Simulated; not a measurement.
# HgZn, a composed functional: a self-consistent calculation at fixed positions

Program: an electronic-structure code (development build), plane waves with its own PAW datasets. The cell is a known structure type with other elements put in, then strained and with its atoms displaced. It was generated, and needn't be a real material.

## Input

Lengths are in Å, energies in eV and positions fractional. Keys for the starting density, mixing and convergence are left out.

```yaml
crystal:
  lattice:
    - [3.342665, 0.005753, 0.045215]
    - [0.005753, 3.282312, 0.006868]
    - [0.045215, 0.006868, 3.31898]
  atoms:
    - { symbol: Hg, position: [0.038123, 0.004077, 0.990381] }
    - { symbol: Zn, position: [0.485939, 0.527595, 0.465534] }
kpoints:
  mp_grid: { grid: [5, 6, 5], shift: [0.0, 0.5, 0.5] }
magnetization:
  spin_polarized: false
scf:
  occupations: { method: fermi_dirac }
  lower_state_search: "off"
hamiltonian:
  pseudopotentials: { kind: paw }
  xc: { exchange: { rpbe: 0.12, pbe: 0.88 }, correlation: pbe }
basis:
  ecutwfc: 420
```

## Result

- Free energy: -17134.4315 eV per cell, -8567.2158 eV per atom (its zero depends on the PAW datasets)
- Energy extrapolated to zero smearing: -17134.4180 eV per cell
- Valence electrons: 32
- k-points at the start of the run: 75
- Spin: not polarised

Electrons near each atom are the smooth valence density's integral over a sphere (radii in Å: Hg 1.40, Zn 1.40). The spheres may overlap, only waves up to 11 Å⁻¹ are summed, and the values aren't ionic charges.

| Atom | Electrons |
|---|---|
| Hg 1 | 18.65 |
| Zn 2 | 11.16 |

Long-wave Fourier components of the smooth valence density, as its integral over the cell times exp(-iG·r), in electrons:

| h k l | d, Å | Re | Im |
|---|---|---|---|
| 1 0 0 | 3.342 | 4.32 | -4.02 |
| 0 0 1 | 3.318 | 4.83 | -1.09 |
| 0 1 0 | 3.282 | 4.71 | 1.18 |
| 1 0 1 | 2.387 | 16.7 | 0.43 |
| 1 1 0 | 2.346 | 16.5 | -3.15 |
| 0 1 1 | 2.338 | 16.8 | 0.65 |
| 1 -1 0 | 2.338 | 16.3 | -0.19 |
| 0 1 -1 | 2.329 | 16.2 | -3.54 |
| 1 0 -1 | 2.323 | 16.2 | -3.74 |
| 1 1 1 | 1.935 | 1.01 | -2.31 |
| 1 -1 1 | 1.926 | 1.69 | -3.97 |
| 1 -1 -1 | 1.897 | 0.72 | -2.20 |
| 1 1 -1 | 1.896 | 0.88 | -0.45 |
| 2 0 0 | 1.671 | 10.3 | -1.60 |

This state isn't known to be the ground state.
